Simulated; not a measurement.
# Pd2La2Ga4, r2SCAN: a self-consistent calculation at fixed positions

Program: an electronic-structure code (development build), plane waves with its own PAW datasets. The cell is a known structure type with other elements put in, then strained and with its atoms displaced. It was generated, and needn't be a real material.

## Input

Lengths are in Å, energies in eV and positions fractional. Keys for the starting density, mixing and convergence are left out.

```yaml
crystal:
  lattice:
    - [4.267567, -0.007406, -0.004044]
    - [2.142361, -4.961193, -0.00372]
    - [0.006508, -0.002359, -6.89052]
  atoms:
    - { symbol: Pd, position: [0.702327, 0.591142, 0.751682] }
    - { symbol: Pd, position: [0.286116, 0.424752, 0.244919] }
    - { symbol: La, position: [0.431471, 0.147893, 0.744936] }
    - { symbol: La, position: [0.577569, 0.84192, 0.258991] }
    - { symbol: Ga, position: [0.134339, 0.708834, 0.943417] }
    - { symbol: Ga, position: [0.848542, 0.281325, 0.453062] }
    - { symbol: Ga, position: [0.848505, 0.287833, 0.055941] }
    - { symbol: Ga, position: [0.13492, 0.719348, 0.545998] }
kpoints:
  mp_grid: { grid: [5, 4, 3], shift: [0.5, 0.0, 0.0] }
magnetization:
  spin_polarized: false
scf:
  occupations: { method: fermi_dirac }
  lower_state_search: "off"
hamiltonian:
  pseudopotentials: { kind: paw }
  xc: r2scan
basis:
  ecutwfc: 500
```

## Result

- Free energy: -41667.4046 eV per cell, -5208.4256 eV per atom (its zero depends on the PAW datasets)
- Energy extrapolated to zero smearing: -41667.3318 eV per cell
- Valence electrons: 110
- k-points at the start of the run: 31
- Spin: not polarised

Electrons near each atom are the smooth valence density's integral over a sphere (radii in Å: Pd 1.40, La 1.40, Ga 1.40). The spheres may overlap, only waves up to 11 Å⁻¹ are summed, and the values aren't ionic charges.

| Atom | Electrons |
|---|---|
| Pd 1 | 17.65 |
| Pd 2 | 17.66 |
| La 3 | 8.37 |
| La 4 | 8.36 |
| Ga 5 | 12.25 |
| Ga 6 | 12.23 |
| Ga 7 | 12.21 |
| Ga 8 | 12.26 |

Long-wave Fourier components of the smooth valence density, as its integral over the cell times exp(-iG·r), in electrons:

| h k l | d, Å | Re | Im |
|---|---|---|---|
| 0 0 1 | 6.891 | -0.55 | -0.01 |
| 0 1 0 | 4.957 | -27.8 | 1.54 |
| 0 1 1 | 4.026 | -18.8 | 0.61 |
| 0 1 -1 | 4.023 | 15.2 | -1.32 |
| 1 1 0 | 3.925 | 8.56 | 1.55 |
| 1 0 0 | 3.915 | 8.10 | 1.42 |
| 0 0 2 | 3.445 | -4.46 | -0.14 |
| 1 1 1 | 3.413 | 9.70 | -0.52 |
| 1 1 -1 | 3.407 | -11.3 | 1.35 |
| 1 0 1 | 3.406 | -10.8 | -0.83 |
| 1 0 -1 | 3.402 | 10.8 | 0.23 |
| 0 1 2 | 2.830 | 6.48 | -0.76 |
| 0 1 -2 | 2.828 | 11.6 | -1.47 |
| 1 2 0 | 2.617 | -16.1 | -2.80 |

This state isn't known to be the ground state.
